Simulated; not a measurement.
# ScSi2, a composed functional: a self-consistent calculation at fixed positions

Program: an electronic-structure code (development build), plane waves with its own PAW datasets. The cell is a known structure type with other elements put in, at an estimated volume. It was generated, and needn't be a real material.

## Input

Lengths are in Å, energies in eV and positions fractional. Keys for the starting density, mixing and convergence are left out.

```yaml
crystal:
  lattice:
    - [1.834402, 3.177278, 0.0]
    - [-1.834402, 3.177278, 0.0]
    - [0.0, 0.0, 4.099743]
  atoms:
    - { symbol: Sc, position: [0.0, 0.0, 0.0] }
    - { symbol: Si, position: [0.3333, 0.3334, 0.5] }
    - { symbol: Si, position: [0.6666, 0.6667, 0.5] }
kpoints:
  mp_grid: { grid: [6, 6, 5], shift: [0.0, 0.0, 0.0] }
magnetization:
  spin_polarized: false
scf:
  occupations: { method: fermi_dirac, width: 0.0562 }
  lower_state_search: "off"
hamiltonian:
  pseudopotentials: { kind: paw }
  xc: { exchange: rpw86, correlation: lyp }
basis:
  ecutwfc: 420
```

## Result

- Free energy: -3453.1372 eV per cell, -1151.0457 eV per atom (its zero depends on the PAW datasets)
- Energy extrapolated to zero smearing: -3453.1285 eV per cell
- Valence electrons: 19
- k-points at the start of the run: 39
- Spin: not polarised

Electrons near each atom are the smooth valence density's integral over a sphere (radii in Å: Sc 1.40, Si 1.40). The spheres may overlap, only waves up to 11 Å⁻¹ are summed, and the values aren't ionic charges.

| Atom | Electrons |
|---|---|
| Sc 1 | 9.63 |
| Si 2 | 4.23 |
| Si 3 | 4.23 |

Long-wave Fourier components of the smooth valence density, as its integral over the cell times exp(-iG·r), in electrons:

| h k l | d, Å | Re | Im |
|---|---|---|---|
| 0 0 1 | 4.100 | 3.70 | 0.00 |
| 1 1 0 | 3.177 | 5.30 | 0.00 |
| 0 1 0 | 3.177 | 5.30 | 0.00 |
| 1 0 0 | 3.177 | 5.30 | 0.00 |
| 1 1 1 | 2.511 | 6.01 | 0.00 |
| 1 1 -1 | 2.511 | 6.01 | 0.00 |
| 0 1 1 | 2.511 | 6.01 | 0.00 |
| 0 1 -1 | 2.511 | 6.01 | 0.00 |
| 1 0 1 | 2.511 | 6.01 | 0.00 |
| 1 0 -1 | 2.511 | 6.01 | 0.00 |
| 0 0 2 | 2.050 | 4.47 | 0.00 |
| 1 2 0 | 1.834 | 3.41 | 0.00 |
| 2 1 0 | 1.834 | 3.41 | 0.00 |
| 1 -1 0 | 1.834 | 3.41 | 0.00 |

This state isn't known to be the ground state.
